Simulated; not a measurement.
# CrC4N4, a composed functional: a self-consistent calculation at fixed positions

Program: an electronic-structure code (development build), plane waves with its own PAW datasets. The system is an isolated atom, molecule or cluster in a periodic box.

## Input

Lengths are in Å, energies in eV and positions fractional. Keys for the starting density, mixing and convergence are left out.

```yaml
crystal:
  lattice:
    - [11.809502, 0.0, 0.0]
    - [0.0, 12.882, 0.0]
    - [0.0, 0.0, 12.786884]
  atoms:
    - { symbol: Cr, position: [0.494760036, 0.515879919, 0.511425463], spin: 3 }
    - { symbol: C, position: [0.401533647, 0.504873559, 0.374523134] }
    - { symbol: "N", position: [0.349961284, 0.503613188, 0.297392793] }
    - { symbol: C, position: [0.618921448, 0.635699361, 0.505997509] }
    - { symbol: "N", position: [0.677994285, 0.704803042, 0.498599464] }
    - { symbol: C, position: [0.572819964, 0.374163725, 0.548303256] }
    - { symbol: "N", position: [0.62784997, 0.295196958, 0.584240149] }
    - { symbol: C, position: [0.384398294, 0.559129849, 0.645078048] }
    - { symbol: "N", position: [0.322005715, 0.575639879, 0.702607207] }
kpoints:
  mp_grid: { grid: [1, 1, 1], shift: [0.0, 0.0, 0.0] }
magnetization:
  spin_polarized: true
scf:
  occupations: { method: fermi_dirac }
hamiltonian:
  pseudopotentials: { kind: paw }
  xc: { exchange: pbe, correlation: pbe }
basis:
  ecutwfc: 420
```

## Result

- Free energy: -5906.7416 eV per cell, -656.3046 eV per atom (its zero depends on the PAW datasets)
- Energy extrapolated to zero smearing: -5906.7405 eV per cell
- Valence electrons: 50
- k-points at the start of the run: 1
- Spin: collinear
- Total spin moment of the cell: about 2.0 μB

Electrons near each atom are the smooth valence density's integral over a sphere (radii in Å: Cr 1.40, C 1.06, N 1.02). The spheres may overlap, only waves up to 11 Å⁻¹ are summed, and the values aren't ionic charges. The spin moments are the program's own, from other spheres that don't overlap.

| Atom | Electrons | Spin moment, μB |
|---|---|---|
| Cr 1 | 13.09 | 1.97 |
| C 2 | 4.60 | -0.03 |
| N 3 | 5.16 | 0.01 |
| C 4 | 4.67 | -0.03 |
| N 5 | 5.23 | 0.00 |
| C 6 | 4.10 | -0.05 |
| N 7 | 4.83 | 0.02 |
| C 8 | 4.94 | -0.03 |
| N 9 | 5.45 | -0.01 |

Long-wave Fourier components of the smooth valence density, as its integral over the cell times exp(-iG·r), in electrons:

| h k l | d, Å | Re | Im |
|---|---|---|---|
| 0 1 0 | 12.882 | -38.0 | 5.46 |
| 0 0 1 | 12.787 | -37.9 | 5.07 |
| 1 0 0 | 11.809 | -36.0 | -1.39 |
| 0 1 1 | 9.075 | 27.6 | -5.91 |
| 0 1 -1 | 9.075 | 27.7 | -1.74 |
| 1 1 0 | 8.705 | 30.2 | 5.85 |
| 1 -1 0 | 8.705 | 27.2 | 9.65 |
| 1 0 1 | 8.676 | 27.5 | -8.68 |
| 1 0 -1 | 8.676 | 30.3 | -2.59 |
| 1 1 1 | 7.196 | -21.7 | 5.99 |
| 1 1 -1 | 7.196 | -21.7 | -5.02 |
| 1 -1 1 | 7.196 | -22.3 | -5.36 |
| 1 -1 -1 | 7.196 | -24.5 | 1.26 |
| 0 2 0 | 6.441 | 17.1 | -9.03 |

This state isn't known to be the ground state.
